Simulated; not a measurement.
# Ni2O8BaCo2, PBE +U: a self-consistent calculation at fixed positions

Program: an electronic-structure code (development build), plane waves with its own PAW datasets. The cell is a known structure type with other elements put in, at an estimated volume. It was generated, and needn't be a real material.

## Input

Lengths are in Å, energies in eV and positions fractional. Keys for the starting density, mixing and convergence are left out.

```yaml
crystal:
  lattice:
    - [2.51663214, 4.35892356, 0.0]
    - [-2.51663214, 4.35892356, 0.0]
    - [0.0, -2.90595241, 7.45464628]
  atoms:
    - { symbol: Ni, position: [0.42458, 0.42458, 0.27374] }
    - { symbol: Ni, position: [0.57542, 0.57542, 0.72626] }
    - { symbol: O, position: [0.34994, 0.34994, 0.04982] }
    - { symbol: O, position: [0.65006, 0.65006, 0.95018] }
    - { symbol: Ba, position: [0.0, 0.0, 0.0] }
    - { symbol: O, position: [0.87865, 0.56535, 0.65895] }
    - { symbol: O, position: [0.21495, 0.87865, 0.65895] }
    - { symbol: O, position: [0.56535, 0.21495, 0.65895] }
    - { symbol: O, position: [0.12135, 0.43465, 0.34105] }
    - { symbol: O, position: [0.78505, 0.12135, 0.34105] }
    - { symbol: O, position: [0.43465, 0.78505, 0.34105] }
    - { symbol: Co, position: [0.16957, 0.16957, 0.50871] }
    - { symbol: Co, position: [0.83043, 0.83043, 0.49129] }
kpoints:
  mp_grid: { grid: [4, 4, 3], shift: [0.0, 0.0, 0.0] }
magnetization:
  spin_polarized: true
scf:
  occupations: { method: fermi_dirac }
hamiltonian:
  pseudopotentials: { kind: paw }
  xc: pbe
  hubbard:
    projectors: all-electron-ortho-atomic
    sites:
      - { species: Co, l: d, u_eff: 3.67 }
      - { species: Ni, l: d, u_eff: 5.76 }
total_charge: 2
basis:
  ecutwfc: 420
```

## Result

- Free energy: -32418.0852 eV per cell, -2493.6989 eV per atom (its zero depends on the PAW datasets)
- Energy extrapolated to zero smearing: -32417.9658 eV per cell
- Valence electrons: 126
- k-points at the start of the run: 26
- Spin: collinear
- Total spin moment of the cell: about 6.0 μB

Electrons near each atom are the smooth valence density's integral over a sphere (radii in Å: Ni 1.38, O 0.95, Ba 1.40, Co 1.39). The spheres may overlap, only waves up to 11 Å⁻¹ are summed, and the values aren't ionic charges. The spin moments are the program's own, from other spheres that don't overlap.

| Atom | Electrons | Spin moment, μB |
|---|---|---|
| Ni 1 | 19.48 | 1.25 |
| Ni 2 | 19.48 | 1.25 |
| O 3 | 5.47 | -0.14 |
| O 4 | 5.47 | -0.14 |
| Ba 5 | 7.21 | 0.00 |
| O 6 | 5.57 | -0.13 |
| O 7 | 5.57 | -0.13 |
| O 8 | 5.56 | -0.13 |
| O 9 | 5.57 | -0.13 |
| O 10 | 5.57 | -0.13 |
| O 11 | 5.56 | -0.13 |
| Co 12 | 16.49 | 2.07 |
| Co 13 | 16.49 | 2.07 |

Long-wave Fourier components of the smooth valence density, as its integral over the cell times exp(-iG·r), in electrons:

| h k l | d, Å | Re | Im |
|---|---|---|---|
| 0 0 1 | 7.455 | -36.3 | 0.00 |
| 0 1 0 | 4.278 | -13.5 | 0.00 |
| 1 0 0 | 4.278 | -13.5 | 0.00 |
| 1 1 -1 | 4.278 | -13.5 | 0.00 |
| 0 1 -1 | 4.061 | 5.58 | 0.00 |
| 1 0 -1 | 4.061 | 5.58 | 0.00 |
| 1 1 0 | 4.061 | 5.58 | 0.00 |
| 0 0 2 | 3.727 | -0.31 | 0.00 |
| 0 1 1 | 3.438 | -24.8 | 0.00 |
| 1 0 1 | 3.438 | -24.8 | 0.00 |
| 1 1 -2 | 3.438 | -24.8 | 0.00 |
| 0 1 -2 | 3.122 | 36.5 | 0.00 |
| 1 0 -2 | 3.122 | 36.5 | 0.00 |
| 1 1 1 | 3.122 | 36.5 | 0.00 |

This state isn't known to be the ground state.
